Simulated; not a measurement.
# PtH3Eu, PBE +U: a self-consistent calculation at fixed positions

Program: an electronic-structure code (development build), plane waves with its own PAW datasets. The cell is a known structure type with other elements put in, then strained and with its atoms displaced. It was generated, and needn't be a real material.

## Input

Lengths are in Å, energies in eV and positions fractional. Keys for the starting density, mixing and convergence are left out.

```yaml
crystal:
  lattice:
    - [3.803037, -0.029101, 0.018282]
    - [-0.029101, 3.81919, -0.013025]
    - [0.018282, -0.013025, 3.826794]
  atoms:
    - { symbol: Pt, position: [0.034452, 0.985728, 0.001408] }
    - { symbol: H, position: [0.519636, 0.013118, 0.006236] }
    - { symbol: H, position: [0.001945, 0.497151, 0.008518] }
    - { symbol: H, position: [0.999302, 0.012619, 0.510248] }
    - { symbol: Eu, position: [0.49599, 0.500869, 0.474115] }
kpoints:
  mp_grid: { grid: [5, 5, 5], shift: [0.0, 0.0, 0.5] }
magnetization:
  spin_polarized: true
scf:
  occupations: { method: fermi_dirac }
hamiltonian:
  pseudopotentials: { kind: paw }
  xc: pbe
  hubbard: { projectors: atomic, sites: [{ species: Eu, l: f, u_eff: 6.2 }] }
basis:
  ecutwfc: 420
```

## Result

- Free energy: -21339.4629 eV per cell, -4267.8926 eV per atom (its zero depends on the PAW datasets)
- Energy extrapolated to zero smearing: -21339.4403 eV per cell
- Valence electrons: 38
- k-points at the start of the run: 63
- Spin: collinear
- Total spin moment of the cell: about 7.2 μB

Electrons near each atom are the smooth valence density's integral over a sphere (radii in Å: Pt 1.40, H 0.66, Eu 1.40). The spheres may overlap, only waves up to 11 Å⁻¹ are summed, and the values aren't ionic charges. The spin moments are the program's own, from other spheres that don't overlap.

| Atom | Electrons | Spin moment, μB |
|---|---|---|
| Pt 1 | 17.16 | 0.02 |
| H 2 | 0.65 | 0.00 |
| H 3 | 0.65 | 0.00 |
| H 4 | 0.64 | -0.01 |
| Eu 5 | 14.90 | 6.78 |

Eigenvalues of the Hubbard occupation matrices (spin up; spin down):

- Eu 5 4f: 0.99 0.99 0.99 0.99 1.00 1.00 1.00; 0.00 0.00 0.00 0.00 0.00 0.00 0.00

Long-wave Fourier components of the smooth valence density, as its integral over the cell times exp(-iG·r), in electrons:

| h k l | d, Å | Re | Im |
|---|---|---|---|
| 0 0 1 | 3.827 | 2.29 | -2.05 |
| 0 1 0 | 3.819 | 2.11 | 1.11 |
| 1 0 0 | 3.803 | 1.86 | -3.04 |
| 1 -1 0 | 2.715 | 17.7 | -2.61 |
| 0 1 -1 | 2.712 | 17.9 | -0.58 |
| 1 0 1 | 2.710 | 17.7 | -0.44 |
| 0 1 1 | 2.694 | 17.8 | 2.21 |
| 1 0 -1 | 2.684 | 17.6 | -3.18 |
| 1 1 0 | 2.674 | 17.8 | -0.98 |
| 1 -1 1 | 2.227 | -1.30 | -3.63 |
| 1 -1 -1 | 2.203 | -1.32 | -1.33 |
| 1 1 1 | 2.194 | -0.99 | -2.05 |
| 1 1 -1 | 2.190 | -1.03 | 0.18 |
| 0 0 2 | 1.913 | 12.2 | 1.55 |

This state isn't known to be the ground state.
